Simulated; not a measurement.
# ThAg2, a composed functional +U: a self-consistent calculation at fixed positions

Program: an electronic-structure code (development build), plane waves with its own PAW datasets. The cell is strained, with displaced atoms. It was generated, and needn't be a real material.

## Input

Lengths are in Å, energies in eV and positions fractional. Keys for the starting density, mixing and convergence are left out.

```yaml
crystal:
  lattice:
    - [2.414015, 4.171694, 0.030821]
    - [-2.420469, 4.17542, -0.000384]
    - [0.021637, 0.012185, 3.324272]
  atoms:
    - { symbol: Th, position: [0.972373, 0.039366, 0.919886] }
    - { symbol: Ag, position: [0.302269, 0.38094, 0.508799] }
    - { symbol: Ag, position: [0.646127, 0.676206, 0.53345] }
kpoints:
  mp_grid: { grid: [4, 4, 5], shift: [0.5, 0.0, 0.0] }
magnetization:
  spin_polarized: false
scf:
  occupations: { method: fermi_dirac, width: 0.0537 }
  lower_state_search: "off"
hamiltonian:
  pseudopotentials: { kind: paw }
  xc:
    exchange: { pbe: { weight: 1.0, kappa: 0.762, mu: 0.2211 } }
    correlation: pbe
  hubbard:
    projectors: all-electron-ortho-atomic
    sites: [{ species: Th, l: f, u_eff: 5.56 }]
basis:
  ecutwfc: 420
```

## Result

- Free energy: -28415.9639 eV per cell, -9471.9880 eV per atom (its zero depends on the PAW datasets)
- Energy extrapolated to zero smearing: -28415.9577 eV per cell
- Valence electrons: 50
- k-points at the start of the run: 40
- Spin: not polarised

Electrons near each atom are the smooth valence density's integral over a sphere (radii in Å: Th 1.40, Ag 1.40). The spheres may overlap, only waves up to 11 Å⁻¹ are summed, and the values aren't ionic charges.

| Atom | Electrons |
|---|---|
| Th 1 | 8.52 |
| Ag 2 | 18.22 |
| Ag 3 | 18.23 |

Eigenvalues of the Hubbard occupation matrices (for one spin):

- Th 1 5f: 0.01 0.01 0.01 0.01 0.02 0.02 0.02

Long-wave Fourier components of the smooth valence density, as the integral over the cell of the density times exp(-iG·r), in electrons:

| h k l | d, Å | Re | Im |
|---|---|---|---|
| 0 1 0 | 4.186 | -11.8 | 1.70 |
| 1 0 0 | 4.180 | -7.90 | -1.22 |
| 1 1 0 | 4.173 | -6.55 | -0.25 |
| 0 0 1 | 3.324 | -22.8 | 5.77 |
| 1 0 1 | 2.621 | 11.1 | 1.93 |
| 0 1 -1 | 2.613 | 16.8 | -2.47 |
| 1 1 1 | 2.609 | 13.3 | -0.56 |
| 0 1 1 | 2.594 | 13.9 | -3.03 |
| 1 1 -1 | 2.591 | 9.94 | -0.50 |
| 1 0 -1 | 2.583 | 13.9 | 2.65 |
| 1 -1 0 | 2.417 | 21.3 | 7.76 |
| 1 2 0 | 2.413 | 22.0 | -4.65 |
| 2 1 0 | 2.410 | 22.6 | 3.20 |
| 0 2 0 | 2.093 | -3.53 | 1.14 |

This state isn't known to be the ground state.
